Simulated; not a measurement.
# Hg3F6Se5Lu5, PBE: a self-consistent calculation at fixed positions

Program: an electronic-structure code (development build), plane waves with its own PAW datasets. The cell is a stack of two films. It was generated, and needn't be a real material.

## Input

Lengths are in Å, energies in eV and positions fractional. Keys for the starting density, mixing and convergence are left out.

```yaml
crystal:
  lattice:
    - [3.958364, 0.000147, 0.012825]
    - [1.979309, 3.259392, 0.075781]
    - [0.086138, 0.537984, 25.945299]
  atoms:
    - { symbol: Hg, position: [0.763834, 0.913204, 0.061721] }
    - { symbol: Hg, position: [0.154985, 0.250439, 0.180626] }
    - { symbol: Hg, position: [0.411894, 0.627693, 0.299734] }
    - { symbol: F, position: [0.111787, 0.32126, 0.087145] }
    - { symbol: F, position: [0.481593, 0.617632, 0.215713] }
    - { symbol: F, position: [0.766737, 0.95097, 0.335467] }
    - { symbol: F, position: [0.381124, 0.594477, 0.032313] }
    - { symbol: F, position: [0.763943, 0.926089, 0.14998] }
    - { symbol: F, position: [0.080368, 0.267992, 0.270595] }
    - { symbol: Se, position: [0.713086, 0.398457, 0.391256] }
    - { symbol: Se, position: [0.969116, 0.753556, 0.520898] }
    - { symbol: Se, position: [0.317404, 0.082907, 0.642817] }
    - { symbol: Se, position: [0.666678, 0.408074, 0.771585] }
    - { symbol: Se, position: [0.970654, 0.750079, 0.888208] }
    - { symbol: Lu, position: [0.308065, 0.046435, 0.465165] }
    - { symbol: Lu, position: [0.638659, 0.435217, 0.577233] }
    - { symbol: Lu, position: [0.000909, 0.693633, 0.703861] }
    - { symbol: Lu, position: [0.367298, 0.05879, 0.826827] }
    - { symbol: Lu, position: [0.652625, 0.41197, 0.940123] }
kpoints:
  mp_grid: { grid: [5, 6, 1], shift: [0.0, 0.0, 0.0] }
magnetization:
  spin_polarized: false
scf:
  occupations: { method: fermi_dirac }
  lower_state_search: "off"
hamiltonian:
  pseudopotentials: { kind: paw }
  xc: pbe
basis:
  ecutwfc: 420
```

## Result

- Free energy: -147304.1663 eV per cell, -7752.8509 eV per atom (its zero depends on the PAW datasets)
- Energy extrapolated to zero smearing: -147304.0695 eV per cell
- Valence electrons: 307
- k-points at the start of the run: 16
- Spin: not polarised

Electrons near each atom are the smooth valence density's integral over a sphere (radii in Å: Hg 1.40, F 0.96, Se 1.40, Lu 1.40). The spheres may overlap, only waves up to 11 Å⁻¹ are summed, and the values aren't ionic charges.

| Atom | Electrons |
|---|---|
| Hg 1 | 18.58 |
| Hg 2 | 18.40 |
| Hg 3 | 18.52 |
| F 4 | 6.73 |
| F 5 | 6.69 |
| F 6 | 6.68 |
| F 7 | 6.67 |
| F 8 | 6.69 |
| F 9 | 6.69 |
| Se 10 | 15.02 |
| Se 11 | 15.51 |
| Se 12 | 15.34 |
| Se 13 | 15.39 |
| Se 14 | 15.51 |
| Lu 15 | 23.03 |
| Lu 16 | 23.11 |
| Lu 17 | 23.01 |
| Lu 18 | 23.20 |
| Lu 19 | 23.01 |

Long-wave Fourier components of the smooth valence density, as its integral over the cell times exp(-iG·r), in electrons:

| h k l | d, Å | Re | Im |
|---|---|---|---|
| 0 0 1 | 25.928 | -7.84 | 16.7 |
| 0 0 2 | 12.964 | -1.61 | 1.61 |
| 0 0 3 | 8.643 | -15.4 | 7.67 |
| 0 0 4 | 6.482 | -1.71 | -6.97 |
| 0 0 5 | 5.186 | -18.6 | -3.78 |
| 0 0 6 | 4.321 | -1.31 | -3.90 |
| 0 0 7 | 3.704 | -10.7 | -18.3 |
| 1 0 0 | 3.383 | -15.4 | 8.97 |
| 1 1 0 | 3.383 | -0.62 | -15.0 |
| 1 1 1 | 3.366 | -19.8 | 15.2 |
| 1 0 -1 | 3.361 | 11.6 | 12.6 |
| 1 0 1 | 3.348 | -4.99 | 15.6 |
| 1 1 -1 | 3.342 | 8.61 | 26.4 |
| 1 1 2 | 3.295 | 29.6 | 27.7 |

This state isn't known to be the ground state.
